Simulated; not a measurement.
# Al12W4, PBE: a self-consistent calculation at fixed positions

Program: an electronic-structure code (development build), plane waves with its own PAW datasets. The cell is a known structure type with other elements put in, then strained and with its atoms displaced. It was generated, and needn't be a real material.

## Input

Lengths are in Å, energies in eV and positions fractional. Keys for the starting density, mixing and convergence are left out.

```yaml
crystal:
  lattice:
    - [-0.016834, 3.502975, 0.033964]
    - [8.023034, -1.789885, -0.082665]
    - [1.753493, -0.085638, -8.219658]
  atoms:
    - { symbol: Al, position: [0.981791, 0.012973, 0.845728] }
    - { symbol: Al, position: [0.836748, 0.752984, 0.653292] }
    - { symbol: Al, position: [0.496804, 0.011552, 0.095775] }
    - { symbol: Al, position: [0.777819, 0.492181, 0.947098] }
    - { symbol: W, position: [0.022, 0.015881, 0.340464] }
    - { symbol: Al, position: [0.249842, 0.498691, 0.695959] }
    - { symbol: Al, position: [0.12736, 0.24861, 0.508215] }
    - { symbol: W, position: [0.378841, 0.74757, 0.898915] }
    - { symbol: Al, position: [0.240097, 0.505365, 0.188262] }
    - { symbol: Al, position: [0.611186, 0.249062, 0.753679] }
    - { symbol: Al, position: [0.518618, 0.001253, 0.620191] }
    - { symbol: W, position: [0.74411, 0.503396, 0.458668] }
    - { symbol: Al, position: [0.584638, 0.247377, 0.277397] }
    - { symbol: Al, position: [0.387288, 0.756164, 0.402597] }
    - { symbol: W, position: [0.132252, 0.236495, 0.007627] }
    - { symbol: Al, position: [0.861747, 0.746084, 0.147049] }
kpoints:
  mp_grid: { grid: [5, 3, 3], shift: [0.0, 0.0, 0.5] }
magnetization:
  spin_polarized: false
scf:
  occupations: { method: fermi_dirac, width: 0.0221 }
  lower_state_search: "off"
hamiltonian:
  pseudopotentials: { kind: paw }
  xc: pbe
basis:
  ecutwfc: 420
```

## Result

- Free energy: -47988.7599 eV per cell, -2999.2975 eV per atom (its zero depends on the PAW datasets)
- Energy extrapolated to zero smearing: -47988.7560 eV per cell
- Valence electrons: 92
- k-points at the start of the run: 23
- Spin: not polarised

Electrons near each atom are the smooth valence density's integral over a sphere (radii in Å: Al 1.40, W 1.40). The spheres may overlap, only waves up to 11 Å⁻¹ are summed, and the values aren't ionic charges.

| Atom | Electrons |
|---|---|
| Al 1 | 2.70 |
| Al 2 | 2.54 |
| Al 3 | 2.71 |
| Al 4 | 2.55 |
| W 5 | 12.66 |
| Al 6 | 2.57 |
| Al 7 | 2.64 |
| W 8 | 12.63 |
| Al 9 | 2.45 |
| Al 10 | 2.63 |
| Al 11 | 2.57 |
| W 12 | 12.62 |
| Al 13 | 2.72 |
| Al 14 | 2.49 |
| W 15 | 12.73 |
| Al 16 | 2.45 |

Long-wave Fourier components of the smooth valence density, as its integral over the cell times exp(-iG·r), in electrons:

| h k l | d, Å | Re | Im |
|---|---|---|---|
| 0 0 1 | 8.204 | 3.14 | -5.12 |
| 0 1 0 | 7.824 | 1.01 | -1.45 |
| 0 1 1 | 6.396 | -1.93 | -7.25 |
| 0 1 -1 | 5.134 | 11.8 | 4.26 |
| 0 0 2 | 4.102 | 14.7 | 19.2 |
| 0 1 2 | 4.007 | -18.4 | -1.94 |
| 0 2 0 | 3.912 | -0.10 | -4.63 |
| 0 2 1 | 3.872 | -28.5 | -14.0 |
| 1 -1 0 | 3.422 | 9.21 | 2.48 |
| 1 0 0 | 3.414 | 6.43 | -4.28 |
| 0 1 -2 | 3.347 | -2.49 | -7.90 |
| 0 2 -1 | 3.267 | -22.4 | 11.3 |
| 1 -1 -1 | 3.235 | 2.74 | 25.7 |
| 0 2 2 | 3.198 | -4.49 | 2.45 |

This state isn't known to be the ground state.
